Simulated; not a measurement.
# Cu6S4K2Ni, a composed functional: a self-consistent calculation at fixed positions

Program: an electronic-structure code (development build), plane waves with its own PAW datasets. The cell is a crystal's, with a point defect. It was generated, and needn't be a real material.

## Input

Lengths are in Å, energies in eV and positions fractional. Keys for the starting density, mixing and convergence are left out.

```yaml
crystal:
  lattice:
    - [0.002408, 4.024254, -0.003044]
    - [7.589106, -2.007619, 0.013842]
    - [3.340066, 0.007779, -7.709651]
  atoms:
    - { symbol: Cu, position: [0.061582, 0.125353, 0.594705] }
    - { symbol: Cu, position: [0.941924, 0.881457, 0.397618] }
    - { symbol: S, position: [0.192508, 0.3849, 0.320207] }
    - { symbol: S, position: [0.809221, 0.602612, 0.686196] }
    - { symbol: Cu, position: [0.688749, 0.376051, 0.573013] }
    - { symbol: Cu, position: [0.307084, 0.623132, 0.424543] }
    - { symbol: K, position: [0.136842, 0.268494, 0.955903] }
    - { symbol: K, position: [0.867976, 0.729428, 0.044456] }
    - { symbol: Cu, position: [0.595517, 0.195074, 0.354356] }
    - { symbol: Cu, position: [0.401988, 0.808529, 0.64118] }
    - { symbol: S, position: [0.525267, 0.042167, 0.758852] }
    - { symbol: S, position: [0.476556, 0.958279, 0.237213] }
    - { symbol: Ni, position: [0.935335, 0.840208, 0.671677] }
kpoints:
  mp_grid: { grid: [5, 3, 3], shift: [0.0, 0.5, 0.5] }
magnetization:
  spin_polarized: false
scf:
  occupations: { method: fermi_dirac, width: 0.0125 }
  lower_state_search: "off"
hamiltonian:
  pseudopotentials: { kind: paw }
  xc: { exchange: r2scan, correlation: pbe }
basis:
  ecutwfc: 500
```

## Result

- Free energy: -52339.0090 eV per cell, -4026.0776 eV per atom (its zero depends on the PAW datasets)
- Energy extrapolated to zero smearing: -52339.0090 eV per cell
- Valence electrons: 174
- k-points at the start of the run: 23
- Spin: not polarised

Electrons near each atom are the smooth valence density's integral over a sphere (radii in Å: Cu 1.40, S 1.32, K 1.40, Ni 1.38). The spheres may overlap, only waves up to 11 Å⁻¹ are summed, and the values aren't ionic charges.

| Atom | Electrons |
|---|---|
| Cu 1 | 19.02 |
| Cu 2 | 18.71 |
| S 3 | 5.41 |
| S 4 | 6.32 |
| Cu 5 | 18.52 |
| Cu 6 | 18.47 |
| K 7 | 7.83 |
| K 8 | 7.85 |
| Cu 9 | 18.46 |
| Cu 10 | 19.26 |
| S 11 | 5.43 |
| S 12 | 5.45 |
| Ni 13 | 19.57 |

Long-wave Fourier components of the smooth valence density, as its integral over the cell times exp(-iG·r), in electrons:

| h k l | d, Å | Re | Im |
|---|---|---|---|
| 0 0 1 | 7.715 | -80.9 | 13.9 |
| 0 1 0 | 6.970 | 22.0 | 13.3 |
| 0 1 1 | 6.644 | -20.3 | 1.41 |
| 0 1 -1 | 4.380 | 3.54 | -12.2 |
| 0 1 2 | 4.141 | -6.55 | -14.8 |
| 1 0 0 | 3.867 | 9.15 | 5.19 |
| 1 -1 0 | 3.866 | 6.15 | -9.08 |
| 0 0 2 | 3.857 | 11.7 | -12.0 |
| 0 2 1 | 3.788 | -9.83 | -12.4 |
| 1 0 1 | 3.622 | -0.23 | 9.60 |
| 1 -1 -1 | 3.617 | -0.08 | -6.48 |
| 0 2 0 | 3.485 | -31.7 | 13.7 |
| 0 2 2 | 3.322 | 14.7 | -2.02 |
| 1 -1 1 | 3.315 | 6.53 | 13.3 |

This state isn't known to be the ground state.
